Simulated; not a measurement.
# La4, PBE: a self-consistent calculation at fixed positions

Program: an electronic-structure code (development build), plane waves with its own PAW datasets. The cell is strained, with displaced atoms. It was generated, and needn't be a real material.

## Input

Lengths are in Å, energies in eV and positions fractional. Keys for the starting density, mixing and convergence are left out.

```yaml
crystal:
  lattice:
    - [5.683051, 3.246957, 0.096883]
    - [-1.857894, 3.183812, -0.013717]
    - [3.948827, 0.083459, 12.036405]
  atoms:
    - { symbol: La, position: [0.038915, 0.616071, 0.260168] }
    - { symbol: La, position: [0.530297, 0.113612, 0.254467] }
    - { symbol: La, position: [0.461458, 0.8735, 0.760752] }
    - { symbol: La, position: [0.975976, 0.397603, 0.748328] }
kpoints:
  mp_grid: { grid: [3, 5, 2], shift: [0.0, 0.5, 0.0] }
magnetization:
  spin_polarized: false
scf:
  occupations: { method: cold, width: 0.2595 }
  lower_state_search: "off"
hamiltonian:
  pseudopotentials: { kind: paw }
  xc: pbe
basis:
  ecutwfc: 420
```

## Result

- Free energy: -24995.8175 eV per cell, -6248.9544 eV per atom (its zero depends on the PAW datasets)
- Energy extrapolated to zero smearing: -24995.7788 eV per cell
- Valence electrons: 44
- k-points at the start of the run: 16
- Spin: not polarised

Electrons near each atom are the smooth valence density's integral over a sphere (radii in Å: La 1.40). The spheres may overlap, only waves up to 11 Å⁻¹ are summed, and the values aren't ionic charges.

| Atom | Electrons |
|---|---|
| La 1 | 8.20 |
| La 2 | 8.20 |
| La 3 | 8.20 |
| La 4 | 8.20 |

Long-wave Fourier components of the smooth valence density, as its integral over the cell times exp(-iG·r), in electrons:

| h k l | d, Å | Re | Im |
|---|---|---|---|
| 0 0 1 | 11.977 | -0.36 | 0.00 |
| 1 0 1 | 6.360 | -0.62 | 0.23 |
| 1 0 0 | 6.264 | 0.04 | -1.23 |
| 0 0 2 | 5.988 | -32.6 | 2.44 |
| 1 0 2 | 5.136 | 0.34 | 0.45 |
| 1 0 -1 | 4.988 | -1.01 | -0.29 |
| 0 0 3 | 3.992 | 0.63 | -0.02 |
| 1 0 3 | 3.921 | 1.70 | -0.23 |
| 1 0 -2 | 3.812 | -0.36 | 1.25 |
| 0 1 -1 | 3.647 | 0.92 | 0.71 |
| 0 1 0 | 3.639 | -0.44 | 0.62 |
| 0 1 -2 | 3.356 | 1.14 | -0.79 |
| 0 1 1 | 3.337 | -0.09 | -0.38 |
| 2 0 1 | 3.271 | -7.11 | 0.42 |

This state isn't known to be the ground state.
